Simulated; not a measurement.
# KLaO2, PBEsol: a self-consistent calculation at fixed positions

Program: an electronic-structure code (development build), plane waves with its own PAW datasets. The cell is strained, with displaced atoms. It was generated, and needn't be a real material.

## Input

Lengths are in Å, energies in eV and positions fractional. Keys for the starting density, mixing and convergence are left out.

```yaml
crystal:
  lattice:
    - [3.577604, -0.008458, -0.008729]
    - [-1.796127, 3.280489, 0.051074]
    - [-1.805958, 1.187228, 6.317219]
  atoms:
    - { symbol: K, position: [0.038383, 0.989137, 0.003191] }
    - { symbol: La, position: [0.492178, 0.484966, 0.508018] }
    - { symbol: O, position: [0.246525, 0.762778, 0.70608] }
    - { symbol: O, position: [0.759208, 0.243305, 0.267767] }
kpoints:
  mp_grid: { grid: [6, 6, 3], shift: [0.0, 0.5, 0.0] }
magnetization:
  spin_polarized: false
scf:
  occupations: { method: fermi_dirac }
  lower_state_search: "off"
hamiltonian:
  pseudopotentials: { kind: paw }
  xc: pbesol
basis:
  ecutwfc: 420
```

## Result

- Free energy: -8804.1794 eV per cell, -2201.0448 eV per atom (its zero depends on the PAW datasets)
- Energy extrapolated to zero smearing: -8804.1794 eV per cell
- Valence electrons: 32
- k-points at the start of the run: 54
- Spin: not polarised

Electrons near each atom are the smooth valence density's integral over a sphere (radii in Å: K 1.40, La 1.40, O 0.95). The spheres may overlap, only waves up to 11 Å⁻¹ are summed, and the values aren't ionic charges.

| Atom | Electrons |
|---|---|
| K 1 | 7.91 |
| La 2 | 8.24 |
| O 3 | 5.60 |
| O 4 | 5.56 |

Long-wave Fourier components of the smooth valence density, as the integral over the cell of the density times exp(-iG·r), in electrons:

| h k l | d, Å | Re | Im |
|---|---|---|---|
| 0 0 1 | 6.295 | -2.97 | 0.04 |
| 0 1 0 | 3.212 | 1.48 | -0.07 |
| 0 0 2 | 3.148 | 1.05 | -2.08 |
| 0 1 1 | 3.122 | 0.25 | -0.14 |
| 1 -1 -1 | 3.112 | 1.62 | -1.59 |
| 1 0 0 | 3.096 | 1.20 | -1.46 |
| 1 -1 0 | 2.969 | -0.25 | -1.72 |
| 1 0 -1 | 2.966 | -0.05 | 0.19 |
| 0 1 -1 | 2.656 | 15.7 | 0.04 |
| 1 -1 -2 | 2.640 | 15.4 | -2.30 |
| 1 0 1 | 2.623 | 15.5 | -0.63 |
| 0 1 2 | 2.510 | 3.83 | 0.51 |
| 1 0 -2 | 2.401 | 3.85 | -1.65 |
| 1 -1 1 | 2.396 | 3.37 | -0.84 |

This state isn't known to be the ground state.
